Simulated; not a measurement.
# Cr3Ge3Yb3, r2SCAN: a self-consistent calculation at fixed positions

Program: an electronic-structure code (development build), plane waves with its own PAW datasets. The cell is a known structure type with other elements put in, at an estimated volume. It was generated, and needn't be a real material.

## Input

Lengths are in Å, energies in eV and positions fractional. Keys for the starting density, mixing and convergence are left out.

```yaml
crystal:
  lattice:
    - [6.96890523, 0.0, 0.0]
    - [-3.48445262, 6.03525356, 0.0]
    - [0.0, 0.0, 4.20958167]
  atoms:
    - { symbol: Cr, position: [0.2347, 0.0, 0.5] }
    - { symbol: Cr, position: [0.7653, 0.7653, 0.5] }
    - { symbol: Cr, position: [0.0, 0.2347, 0.5] }
    - { symbol: Ge, position: [0.3333, 0.6667, 0.5] }
    - { symbol: Ge, position: [0.6667, 0.3333, 0.5] }
    - { symbol: Yb, position: [0.57873, 0.0, 0.0] }
    - { symbol: Yb, position: [0.42127, 0.42127, 0.0] }
    - { symbol: Yb, position: [0.0, 0.57873, 0.0] }
    - { symbol: Ge, position: [0.0, 0.0, 0.0] }
kpoints:
  mp_grid: { grid: [3, 3, 4], shift: [0.0, 0.0, 0.0] }
magnetization:
  spin_polarized: false
scf:
  occupations: { method: fermi_dirac }
  lower_state_search: standard
hamiltonian:
  pseudopotentials: { kind: paw }
  xc: r2scan
basis:
  ecutwfc: 500
```

## Result

- Free energy: -64474.0638 eV per cell, -7163.7849 eV per atom (its zero depends on the PAW datasets)
- Energy extrapolated to zero smearing: -64473.7601 eV per cell
- Valence electrons: 156
- k-points at the start of the run: 12
- Spin: not polarised

Electrons near each atom are the smooth valence density's integral over a sphere (radii in Å: Cr 1.40, Ge 1.40, Yb 1.40). The spheres may overlap, only waves up to 11 Å⁻¹ are summed, and the values aren't ionic charges.

| Atom | Electrons |
|---|---|
| Cr 1 | 13.15 |
| Cr 2 | 13.15 |
| Cr 3 | 13.15 |
| Ge 4 | 13.12 |
| Ge 5 | 13.12 |
| Yb 6 | 22.05 |
| Yb 7 | 22.05 |
| Yb 8 | 22.05 |
| Ge 9 | 13.11 |

Long-wave Fourier components of the smooth valence density, as its integral over the cell times exp(-iG·r), in electrons:

| h k l | d, Å | Re | Im |
|---|---|---|---|
| 0 1 0 | 6.035 | -1.37 | 0.00 |
| 1 0 0 | 6.035 | -1.37 | 0.00 |
| 1 -1 0 | 6.035 | -1.39 | 0.00 |
| 0 0 1 | 4.210 | 12.8 | 0.00 |
| 1 1 0 | 3.485 | 1.93 | 13.4 |
| 1 -2 0 | 3.485 | 1.93 | 13.4 |
| 2 -1 0 | 3.485 | 1.93 | -13.4 |
| 0 1 1 | 3.453 | -4.69 | 0.00 |
| 0 1 -1 | 3.453 | -4.69 | 0.00 |
| 1 0 1 | 3.453 | -4.69 | 0.00 |
| 1 0 -1 | 3.453 | -4.69 | 0.00 |
| 1 -1 1 | 3.453 | -4.68 | 0.00 |
| 1 -1 -1 | 3.453 | -4.68 | 0.00 |
| 0 2 0 | 3.018 | 25.5 | 0.00 |

This state isn't known to be the ground state.
